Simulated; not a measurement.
# YH2, r2SCAN: a self-consistent calculation at fixed positions

Program: an electronic-structure code (development build), plane waves with its own PAW datasets. The cell is a known structure type with other elements put in, at an estimated volume. It was generated, and needn't be a real material.

## Input

Lengths are in Å, energies in eV and positions fractional. Keys for the starting density, mixing and convergence are left out.

```yaml
crystal:
  lattice:
    - [0.0, 2.642828, 2.642828]
    - [2.642828, 0.0, 2.642828]
    - [2.642828, 2.642828, 0.0]
  atoms:
    - { symbol: "Y", position: [0.0, 0.0, 0.0] }
    - { symbol: H, position: [0.25, 0.25, 0.25] }
    - { symbol: H, position: [0.75, 0.75, 0.75] }
kpoints:
  mp_grid: { grid: [6, 6, 6], shift: [0.0, 0.0, 0.0] }
magnetization:
  spin_polarized: false
scf:
  occupations: { method: fermi_dirac }
  lower_state_search: "off"
hamiltonian:
  pseudopotentials: { kind: paw }
  xc: r2scan
basis:
  ecutwfc: 500
```

## Result

- Free energy: -3894.0248 eV per cell, -1298.0083 eV per atom (its zero depends on the PAW datasets)
- Energy extrapolated to zero smearing: -3894.0156 eV per cell
- Valence electrons: 13
- k-points at the start of the run: 16
- Spin: not polarised

Electrons near each atom are the smooth valence density's integral over a sphere (radii in Å: Y 1.40, H 0.66). The spheres may overlap, only waves up to 11 Å⁻¹ are summed, and the values aren't ionic charges.

| Atom | Electrons |
|---|---|
| Y 1 | 8.81 |
| H 2 | 0.69 |
| H 3 | 0.69 |

Long-wave Fourier components of the smooth valence density, as its integral over the cell times exp(-iG·r), in electrons:

| h k l | d, Å | Re | Im |
|---|---|---|---|
| 0 0 1 | 3.052 | 5.28 | 0.00 |
| 0 1 0 | 3.052 | 5.28 | 0.00 |
| 1 0 0 | 3.052 | 5.28 | 0.00 |
| 1 1 1 | 3.052 | 5.28 | 0.00 |
| 0 1 1 | 2.643 | 3.13 | 0.00 |
| 1 0 1 | 2.643 | 3.13 | 0.00 |
| 1 1 0 | 2.643 | 3.13 | 0.00 |
| 0 1 -1 | 1.869 | 3.37 | 0.00 |
| 1 0 -1 | 1.869 | 3.37 | 0.00 |
| 1 1 2 | 1.869 | 3.37 | 0.00 |
| 1 -1 0 | 1.869 | 3.37 | 0.00 |
| 1 2 1 | 1.869 | 3.37 | 0.00 |
| 2 1 1 | 1.869 | 3.37 | 0.00 |
| 0 1 2 | 1.594 | 1.57 | 0.00 |

This state isn't known to be the ground state.
